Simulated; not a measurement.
# NBa2H, a composed functional: a self-consistent calculation at fixed positions

Program: an electronic-structure code (development build), plane waves with its own PAW datasets. The cell is strained, with displaced atoms. It was generated, and needn't be a real material.

## Input

Lengths are in Å, energies in eV and positions fractional. Keys for the starting density, mixing and convergence are left out.

```yaml
crystal:
  lattice:
    - [4.060768, -0.128081, 0.185782]
    - [-2.141305, 3.627073, -0.069593]
    - [0.389168, -2.329706, 6.928287]
  atoms:
    - { symbol: "N", position: [0.511108, 0.977234, 0.500493] }
    - { symbol: Ba, position: [0.26449, 0.534101, 0.722387] }
    - { symbol: Ba, position: [0.733822, 0.525117, 0.287429] }
    - { symbol: H, position: [0.040681, 0.003452, 0.981691] }
kpoints:
  mp_grid: { grid: [5, 5, 3], shift: [0.5, 0.0, 0.5] }
magnetization:
  spin_polarized: false
scf:
  occupations: { method: fermi_dirac }
  lower_state_search: "off"
hamiltonian:
  pseudopotentials: { kind: paw }
  xc:
    exchange: { pbe: { weight: 1.0, kappa: 1.213, mu: 0.2475 } }
    correlation: lda
basis:
  ecutwfc: 420
```

## Result

- Free energy: -12510.3536 eV per cell, -3127.5884 eV per atom (its zero depends on the PAW datasets)
- Energy extrapolated to zero smearing: -12510.3534 eV per cell
- Valence electrons: 26
- k-points at the start of the run: 38
- Spin: not polarised

Electrons near each atom are the smooth valence density's integral over a sphere (radii in Å: N 1.02, Ba 1.40, H 0.66). The spheres may overlap, only waves up to 11 Å⁻¹ are summed, and the values aren't ionic charges.

| Atom | Electrons |
|---|---|
| N 1 | 4.71 |
| Ba 2 | 7.45 |
| Ba 3 | 7.45 |
| H 4 | 0.66 |

Long-wave Fourier components of the smooth valence density, as its integral over the cell times exp(-iG·r), in electrons:

| h k l | d, Å | Re | Im |
|---|---|---|---|
| 0 0 1 | 6.921 | -7.17 | 0.24 |
| 1 -1 0 | 3.518 | -2.51 | 0.79 |
| 0 1 -1 | 3.496 | -1.10 | -1.06 |
| 1 -1 1 | 3.494 | -3.69 | -2.38 |
| 0 0 2 | 3.461 | -3.06 | 0.69 |
| 1 0 0 | 3.424 | -3.93 | 0.03 |
| 0 1 0 | 3.383 | -3.41 | 2.09 |
| 1 0 -1 | 3.170 | -2.73 | -0.84 |
| 1 0 1 | 2.977 | 11.4 | -0.57 |
| 0 1 -2 | 2.911 | 10.3 | -0.39 |
| 1 -1 -1 | 2.870 | 10.3 | 0.29 |
| 1 -1 2 | 2.831 | -0.47 | 0.97 |
| 0 1 1 | 2.725 | -1.49 | -0.58 |
| 1 0 -2 | 2.536 | -0.04 | -0.01 |

This state isn't known to be the ground state.
